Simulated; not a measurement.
# Cd12Pr4, PBE: a self-consistent calculation at fixed positions

Program: an electronic-structure code (development build), plane waves with its own PAW datasets. The cell is a known structure type with other elements put in, at an estimated volume. It was generated, and needn't be a real material.

## Input

Lengths are in Å, energies in eV and positions fractional. Keys for the starting density, mixing and convergence are left out.

```yaml
crystal:
  lattice:
    - [0.0, 0.0, 5.690683]
    - [5.789933, -5.789933, 2.845341]
    - [5.789933, 5.789933, -2.845341]
  atoms:
    - { symbol: Cd, position: [0.45, 0.0, 0.4] }
    - { symbol: Cd, position: [0.55, 0.4, 0.0] }
    - { symbol: Cd, position: [0.05, 0.0, 0.6] }
    - { symbol: Cd, position: [0.95, 0.6, 0.0] }
    - { symbol: Cd, position: [0.847, 0.0, 0.194] }
    - { symbol: Cd, position: [0.153, 0.194, 0.0] }
    - { symbol: Cd, position: [0.653, 0.0, 0.806] }
    - { symbol: Cd, position: [0.347, 0.806, 0.0] }
    - { symbol: Pr, position: [0.5, 0.294, 0.294] }
    - { symbol: Pr, position: [0.206, 0.294, 0.706] }
    - { symbol: Pr, position: [0.5, 0.706, 0.706] }
    - { symbol: Pr, position: [0.794, 0.706, 0.294] }
    - { symbol: Cd, position: [0.0, 0.36, 0.36] }
    - { symbol: Cd, position: [0.64, 0.36, 0.64] }
    - { symbol: Cd, position: [0.0, 0.64, 0.64] }
    - { symbol: Cd, position: [0.36, 0.64, 0.36] }
kpoints:
  mp_grid: { grid: [4, 3, 3], shift: [0.5, 0.0, 0.0] }
magnetization:
  spin_polarized: false
scf:
  occupations: { method: fermi_dirac }
  lower_state_search: "off"
hamiltonian:
  pseudopotentials: { kind: paw }
  xc: pbe
basis:
  ecutwfc: 420
```

## Result

- Free energy: -126785.2372 eV per cell, -7924.0773 eV per atom (its zero depends on the PAW datasets)
- Energy extrapolated to zero smearing: -126784.3046 eV per cell
- Valence electrons: 292
- k-points at the start of the run: 12
- Spin: not polarised

Electrons near each atom are the smooth valence density's integral over a sphere (radii in Å: Cd 1.40, Pr 1.40). The spheres may overlap, only waves up to 11 Å⁻¹ are summed, and the values aren't ionic charges.

| Atom | Electrons |
|---|---|
| Cd 1 | 18.79 |
| Cd 2 | 18.79 |
| Cd 3 | 18.79 |
| Cd 4 | 18.79 |
| Cd 5 | 18.77 |
| Cd 6 | 18.77 |
| Cd 7 | 18.77 |
| Cd 8 | 18.77 |
| Pr 9 | 10.65 |
| Pr 10 | 10.65 |
| Pr 11 | 10.65 |
| Pr 12 | 10.65 |
| Cd 13 | 18.94 |
| Cd 14 | 18.94 |
| Cd 15 | 18.94 |
| Cd 16 | 18.94 |

Long-wave Fourier components of the smooth valence density, as its integral over the cell times exp(-iG·r), in electrons:

| h k l | d, Å | Re | Im |
|---|---|---|---|
| 0 0 1 | 8.188 | -2.68 | 0.00 |
| 0 1 0 | 8.188 | -2.68 | 0.00 |
| 0 1 1 | 5.790 | -1.12 | 0.00 |
| 0 1 -1 | 5.790 | -1.12 | 0.00 |
| 1 0 0 | 5.107 | -1.27 | 0.00 |
| 1 0 -1 | 5.107 | -1.27 | 0.00 |
| 1 1 0 | 5.107 | -1.27 | 0.00 |
| 1 1 -1 | 5.107 | -1.27 | 0.00 |
| 0 0 2 | 4.094 | 10.3 | 0.00 |
| 0 2 0 | 4.094 | 10.3 | 0.00 |
| 1 2 0 | 3.830 | -8.70 | -1.40 |
| 1 -1 0 | 3.830 | -8.70 | -1.40 |
| 1 0 1 | 3.830 | -8.70 | 1.40 |
| 1 0 -2 | 3.830 | -8.70 | 1.40 |

This state isn't known to be the ground state.
